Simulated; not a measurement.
# As2Rh2La2, PBE: a self-consistent calculation at fixed positions

Program: an electronic-structure code (development build), plane waves with its own PAW datasets. The cell matches entry 1532308 of the Crystallography Open Database, at 0.978 times its volume per atom.

## Input

Lengths are in Å, energies in eV and positions fractional. Keys for the starting density, mixing and convergence are left out.

```yaml
crystal:
  lattice:
    - [0.0, 4.156451, 0.0]
    - [4.156451, 0.0, 0.0]
    - [2.078226, 2.078226, -7.420462]
  atoms:
    - { symbol: As, position: [0.0, 0.0, 0.0] }
    - { symbol: As, position: [0.75, 0.25, 0.5] }
    - { symbol: Rh, position: [0.16511, 0.16511, 0.66978] }
    - { symbol: Rh, position: [0.91511, 0.41511, 0.16978] }
    - { symbol: La, position: [0.5808, 0.5808, 0.8384] }
    - { symbol: La, position: [0.3308, 0.8308, 0.3384] }
kpoints:
  mp_grid: { grid: [5, 5, 3], shift: [0.0, 0.0, 0.0] }
magnetization:
  spin_polarized: false
scf:
  occupations: { method: fermi_dirac }
  lower_state_search: "off"
hamiltonian:
  pseudopotentials: { kind: paw }
  xc: pbe
basis:
  ecutwfc: 420
```

## Result

- Free energy: -35025.0628 eV per cell, -5837.5105 eV per atom (its zero depends on the PAW datasets)
- Energy extrapolated to zero smearing: -35025.0028 eV per cell
- Valence electrons: 86
- k-points at the start of the run: 24
- Spin: not polarised

Electrons near each atom are the smooth valence density's integral over a sphere (radii in Å: As 1.40, Rh 1.40, La 1.40). The spheres may overlap, only waves up to 11 Å⁻¹ are summed, and the values aren't ionic charges.

| Atom | Electrons |
|---|---|
| As 1 | 14.44 |
| As 2 | 14.44 |
| Rh 3 | 16.48 |
| Rh 4 | 16.48 |
| La 5 | 8.24 |
| La 6 | 8.24 |

Long-wave Fourier components of the smooth valence density, as its integral over the cell times exp(-iG·r), in electrons:

| h k l | d, Å | Re | Im |
|---|---|---|---|
| 0 1 0 | 4.002 | 4.89 | -21.5 |
| 0 1 1 | 4.002 | 4.89 | 21.5 |
| 1 0 0 | 4.002 | 21.5 | 4.89 |
| 1 0 1 | 4.002 | 21.5 | -4.89 |
| 0 0 2 | 3.710 | 4.60 | -11.3 |
| 0 1 2 | 3.182 | -5.10 | -3.02 |
| 0 1 -1 | 3.182 | -5.10 | 3.02 |
| 1 0 2 | 3.182 | 3.02 | -5.10 |
| 1 0 -1 | 3.182 | 3.02 | 5.10 |
| 1 1 0 | 2.732 | 12.8 | -23.0 |
| 1 1 2 | 2.732 | 12.8 | 23.0 |
| 1 -1 1 | 2.732 | 12.8 | 23.0 |
| 1 -1 -1 | 2.732 | 12.8 | -23.0 |
| 0 1 -2 | 2.416 | 23.7 | -5.49 |

This state isn't known to be the ground state.
